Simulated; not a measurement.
# Ti3Tm, r2SCAN: a self-consistent calculation at fixed positions

Program: an electronic-structure code (development build), plane waves with its own PAW datasets. The cell is a known structure type with other elements put in, at an estimated volume. It was generated, and needn't be a real material.

## Input

Lengths are in Å, energies in eV and positions fractional. Keys for the starting density, mixing and convergence are left out.

```yaml
crystal:
  lattice:
    - [4.02504976, 0.0, 0.0]
    - [0.0, 4.02504976, 0.0]
    - [0.0, 0.0, 4.02504976]
  atoms:
    - { symbol: Ti, position: [0.0, 0.5, 0.5] }
    - { symbol: Ti, position: [0.5, 0.0, 0.5] }
    - { symbol: Ti, position: [0.5, 0.5, 0.0] }
    - { symbol: Tm, position: [0.0, 0.0, 0.0] }
kpoints:
  mp_grid: { grid: [5, 5, 5], shift: [0.0, 0.0, 0.0] }
magnetization:
  spin_polarized: false
scf:
  occupations: { method: gaussian, width: 0.2081 }
  lower_state_search: standard
hamiltonian:
  pseudopotentials: { kind: paw }
  xc: r2scan
basis:
  ecutwfc: 500
```

## Result

- Free energy: -20433.4185 eV per cell, -5108.3546 eV per atom (its zero depends on the PAW datasets)
- Energy extrapolated to zero smearing: -20433.3459 eV per cell
- Valence electrons: 59
- k-points at the start of the run: 10
- Spin: not polarised

Electrons near each atom are the smooth valence density's integral over a sphere (radii in Å: Ti 1.40, Tm 1.40). The spheres may overlap, only waves up to 11 Å⁻¹ are summed, and the values aren't ionic charges.

| Atom | Electrons |
|---|---|
| Ti 1 | 11.13 |
| Ti 2 | 11.13 |
| Ti 3 | 11.13 |
| Tm 4 | 21.43 |

Long-wave Fourier components of the smooth valence density, as its integral over the cell times exp(-iG·r), in electrons:

| h k l | d, Å | Re | Im |
|---|---|---|---|
| 0 0 1 | 4.025 | 9.34 | 0.00 |
| 0 1 0 | 4.025 | 9.34 | 0.00 |
| 1 0 0 | 4.025 | 9.34 | 0.00 |
| 0 1 1 | 2.846 | 8.31 | 0.00 |
| 0 1 -1 | 2.846 | 8.31 | 0.00 |
| 1 0 1 | 2.846 | 8.31 | 0.00 |
| 1 0 -1 | 2.846 | 8.31 | 0.00 |
| 1 1 0 | 2.846 | 8.31 | 0.00 |
| 1 -1 0 | 2.846 | 8.31 | 0.00 |
| 1 1 1 | 2.324 | 30.3 | 0.00 |
| 1 1 -1 | 2.324 | 30.3 | 0.00 |
| 1 -1 1 | 2.324 | 30.3 | 0.00 |
| 1 -1 -1 | 2.324 | 30.3 | 0.00 |
| 0 0 2 | 2.013 | 26.2 | 0.00 |

This state isn't known to be the ground state.
